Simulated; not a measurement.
# Sm3Ni6Si6, PBE +U: a self-consistent calculation at fixed positions

Program: an electronic-structure code (development build), plane waves with its own PAW datasets. The cell is a slab in vacuum. It was generated, and needn't be a real material.

## Input

Lengths are in Å, energies in eV and positions fractional. Keys for the starting density, mixing and convergence are left out.

```yaml
crystal:
  lattice:
    - [5.503125, 0.0, 0.0]
    - [1.117933, 3.85054, 0.0]
    - [0.0, 0.0, 27.83448064]
  atoms:
    - { symbol: Sm, position: [0.002593, 0.973731, 0.30537663] }
    - { symbol: Sm, position: [0.348436, 0.838796, 0.44379889] }
    - { symbol: Sm, position: [0.725315, 0.686851, 0.58079113] }
    - { symbol: Ni, position: [0.609876, 0.659373, 0.33926317] }
    - { symbol: Ni, position: [0.937696, 0.576089, 0.4792317] }
    - { symbol: Ni, position: [0.311178, 0.413166, 0.61686286] }
    - { symbol: Ni, position: [0.786995, 0.118766, 0.40183603] }
    - { symbol: Ni, position: [0.095229, 0.954882, 0.54625244] }
    - { symbol: Ni, position: [0.425266, 0.837277, 0.69462337] }
    - { symbol: Si, position: [0.422053, 0.306478, 0.34826858] }
    - { symbol: Si, position: [0.758664, 0.153039, 0.4971584] }
    - { symbol: Si, position: [0.08499, 0.008178, 0.633955] }
    - { symbol: Si, position: [0.008679, 0.519481, 0.38699052] }
    - { symbol: Si, position: [0.317177, 0.348631, 0.52589197] }
    - { symbol: Si, position: [0.625898, 0.302941, 0.67564755] }
kpoints:
  mp_grid: { grid: [4, 5, 1], shift: [0.5, 0.0, 0.0] }
magnetization:
  spin_polarized: false
scf:
  occupations: { method: fermi_dirac, width: 0.0404 }
hamiltonian:
  pseudopotentials: { kind: paw }
  xc: pbe
  hubbard:
    sites:
      - { species: Ni, l: d, u_eff: 3.75 }
      - { species: Sm, l: f, u_eff: 2.14 }
    projectors: all-electron-ortho-atomic
efield:
  axis: 3
  dipole_correction: true
basis:
  ecutwfc: 420
```

## Result

- Free energy: -63564.1086 eV per cell, -4237.6072 eV per atom (its zero depends on the PAW datasets)
- Energy extrapolated to zero smearing: -63564.0613 eV per cell
- Valence electrons: 180
- k-points at the start of the run: 10
- Spin: not polarised

Electrons near each atom are the smooth valence density's integral over a sphere (radii in Å: Sm 1.40, Ni 1.38, Si 1.40). The spheres may overlap, only waves up to 11 Å⁻¹ are summed, and the values aren't ionic charges.

| Atom | Electrons |
|---|---|
| Sm 1 | 13.73 |
| Sm 2 | 13.70 |
| Sm 3 | 13.72 |
| Ni 4 | 17.93 |
| Ni 5 | 17.95 |
| Ni 6 | 17.77 |
| Ni 7 | 17.79 |
| Ni 8 | 17.97 |
| Ni 9 | 17.51 |
| Si 10 | 3.77 |
| Si 11 | 3.64 |
| Si 12 | 3.27 |
| Si 13 | 3.54 |
| Si 14 | 3.46 |
| Si 15 | 3.25 |

Eigenvalues of the Hubbard occupation matrices (for one spin):

- Sm 1 4f: 0.00 0.00 0.01 0.01 0.92 0.94 0.95
- Sm 2 4f: 0.01 0.01 0.01 0.01 0.89 0.91 0.94
- Sm 3 4f: 0.01 0.01 0.01 0.01 0.86 0.92 0.95
- Ni 4 3d: 0.87 0.89 0.91 0.93 0.94
- Ni 5 3d: 0.88 0.90 0.90 0.91 0.92
- Ni 6 3d: 0.87 0.88 0.89 0.92 0.93
- Ni 7 3d: 0.88 0.90 0.90 0.91 0.92
- Ni 8 3d: 0.88 0.89 0.90 0.91 0.92
- Ni 9 3d: 0.86 0.88 0.90 0.94 0.95

Long-wave Fourier components of the smooth valence density, as its integral over the cell times exp(-iG·r), in electrons:

| h k l | d, Å | Re | Im |
|---|---|---|---|
| 0 0 1 | 27.834 | -130 | -5.30 |
| 0 0 2 | 13.917 | 30.4 | 4.90 |
| 0 0 3 | 9.278 | 30.0 | 1.43 |
| 0 0 4 | 6.959 | -21.5 | -8.13 |
| 0 0 5 | 5.567 | -8.70 | 8.24 |
| 1 0 0 | 5.285 | 2.07 | 2.22 |
| 1 0 1 | 5.192 | 16.4 | -20.0 |
| 1 0 -1 | 5.192 | -38.2 | 14.7 |
| 1 0 2 | 4.941 | -4.65 | 10.8 |
| 1 0 -2 | 4.941 | 60.6 | -7.11 |
| 0 0 6 | 4.639 | 9.39 | 0.73 |
| 1 0 3 | 4.592 | -20.1 | 16.6 |
| 1 0 -3 | 4.592 | -50.3 | -11.4 |
| 1 0 4 | 4.209 | 31.7 | -27.8 |

This state isn't known to be the ground state.
